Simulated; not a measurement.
# ReH3Hf2, PBE: a self-consistent calculation at fixed positions

Program: an electronic-structure code (development build), plane waves with its own PAW datasets. The cell is a crystal's, with a point defect. It was generated, and needn't be a real material.

## Input

Lengths are in Å, energies in eV and positions fractional. Keys for the starting density, mixing and convergence are left out.

```yaml
crystal:
  lattice:
    - [-0.126222, 3.417585, 3.366983]
    - [3.199549, 0.009008, 3.231754]
    - [3.140271, 3.223077, 0.068286]
  atoms:
    - { symbol: Re, position: [0.629364, 0.61121, 0.625273] }
    - { symbol: H, position: [0.099721, 0.625212, 0.622537] }
    - { symbol: H, position: [0.62511, 0.651082, 0.094877] }
    - { symbol: H, position: [0.625468, 0.104477, 0.636228] }
    - { symbol: Hf, position: [0.974417, 0.992976, 0.0136] }
    - { symbol: Hf, position: [0.228672, 0.251899, 0.267195] }
kpoints:
  mp_grid: { grid: [5, 5, 5], shift: [0.0, 0.0, 0.5] }
magnetization:
  spin_polarized: false
scf:
  occupations: { method: fermi_dirac }
  lower_state_search: "off"
hamiltonian:
  pseudopotentials: { kind: paw }
  xc: pbe
basis:
  ecutwfc: 420
```

## Result

- Free energy: -42353.6666 eV per cell, -7058.9444 eV per atom (its zero depends on the PAW datasets)
- Energy extrapolated to zero smearing: -42353.5951 eV per cell
- Valence electrons: 70
- k-points at the start of the run: 63
- Spin: not polarised

Electrons near each atom are the smooth valence density's integral over a sphere (radii in Å: Re 1.40, H 0.66, Hf 1.40). The spheres may overlap, only waves up to 11 Å⁻¹ are summed, and the values aren't ionic charges.

| Atom | Electrons |
|---|---|
| Re 1 | 13.90 |
| H 2 | 0.53 |
| H 3 | 0.54 |
| H 4 | 0.54 |
| Hf 5 | 24.40 |
| Hf 6 | 24.37 |

Long-wave Fourier components of the smooth valence density, as its integral over the cell times exp(-iG·r), in electrons:

| h k l | d, Å | Re | Im |
|---|---|---|---|
| 1 0 0 | 3.951 | 15.0 | -8.53 |
| 1 1 1 | 3.753 | 24.7 | 28.1 |
| 0 1 0 | 3.741 | 11.4 | -11.7 |
| 0 0 1 | 3.653 | 9.93 | -13.4 |
| 1 0 1 | 3.307 | -0.63 | -7.54 |
| 1 1 0 | 3.260 | -0.03 | -6.81 |
| 0 1 1 | 3.229 | 0.86 | -6.78 |
| 2 1 1 | 2.396 | 22.9 | 5.95 |
| 1 -1 0 | 2.377 | 34.3 | 3.16 |
| 1 0 -1 | 2.315 | 32.7 | 6.74 |
| 1 2 1 | 2.274 | 22.5 | 1.42 |
| 0 1 -1 | 2.254 | 32.4 | 3.66 |
| 1 1 2 | 2.248 | 22.4 | -1.15 |
| 2 0 1 | 2.058 | 14.0 | 18.7 |

This state isn't known to be the ground state.
